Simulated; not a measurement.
# Ge2Zr2S2, r2SCAN: a self-consistent calculation at fixed positions

Program: an electronic-structure code (development build), plane waves with its own PAW datasets. The cell is a slab in vacuum. It was generated, and needn't be a real material.

## Input

Lengths are in Å, energies in eV and positions fractional. Keys for the starting density, mixing and convergence are left out.

```yaml
crystal:
  lattice:
    - [7.996211, 0.0, 0.0]
    - [-0.074962, 3.589277, 0.0]
    - [0.0, 0.0, 12.594118]
  atoms:
    - { symbol: Ge, position: [0.001015, 0.025897, 0.220182] }
    - { symbol: Ge, position: [0.992955, 0.496835, 0.066668] }
    - { symbol: Zr, position: [0.255889, 0.017048, 0.079258] }
    - { symbol: Zr, position: [0.719237, 0.550844, 0.213655] }
    - { symbol: S, position: [0.628452, 0.031023, 0.0771] }
    - { symbol: S, position: [0.371015, 0.529958, 0.220682] }
kpoints:
  mp_grid: { grid: [3, 5, 1], shift: [0.5, 0.5, 0.0] }
magnetization:
  spin_polarized: false
scf:
  occupations: { method: gaussian, width: 0.0157 }
  lower_state_search: "off"
hamiltonian:
  pseudopotentials: { kind: paw }
  xc: r2scan
basis:
  ecutwfc: 500
```

## Result

- Free energy: -18809.1237 eV per cell, -3134.8540 eV per atom (its zero depends on the PAW datasets)
- Energy extrapolated to zero smearing: -18809.1237 eV per cell
- Valence electrons: 64
- k-points at the start of the run: 8
- Spin: not polarised

Electrons near each atom are the smooth valence density's integral over a sphere (radii in Å: Ge 1.40, Zr 1.40, S 1.32). The spheres may overlap, only waves up to 11 Å⁻¹ are summed, and the values aren't ionic charges.

| Atom | Electrons |
|---|---|
| Ge 1 | 12.96 |
| Ge 2 | 12.98 |
| Zr 3 | 9.90 |
| Zr 4 | 9.88 |
| S 5 | 5.29 |
| S 6 | 5.27 |

Long-wave Fourier components of the smooth valence density, as the integral over the cell of the density times exp(-iG·r), in electrons:

| h k l | d, Å | Re | Im |
|---|---|---|---|
| 0 0 1 | 12.594 | 33.8 | -43.9 |
| 1 0 0 | 7.995 | 16.5 | 0.26 |
| 1 0 1 | 6.750 | 12.3 | -13.8 |
| 1 0 -1 | 6.750 | 6.78 | 7.41 |
| 0 0 2 | 6.297 | -8.71 | -32.9 |
| 1 0 2 | 4.947 | -2.27 | -15.5 |
| 1 0 -2 | 4.947 | 1.04 | 1.50 |
| 0 0 3 | 4.198 | -9.02 | -3.71 |
| 2 0 0 | 3.997 | 7.25 | -1.48 |
| 2 0 1 | 3.810 | 3.67 | -6.85 |
| 2 0 -1 | 3.810 | 3.89 | 2.52 |
| 1 0 3 | 3.717 | -8.12 | -4.87 |
| 1 0 -3 | 3.717 | 7.20 | -1.71 |
| 0 1 0 | 3.589 | 0.18 | -0.49 |

This state isn't known to be the ground state.
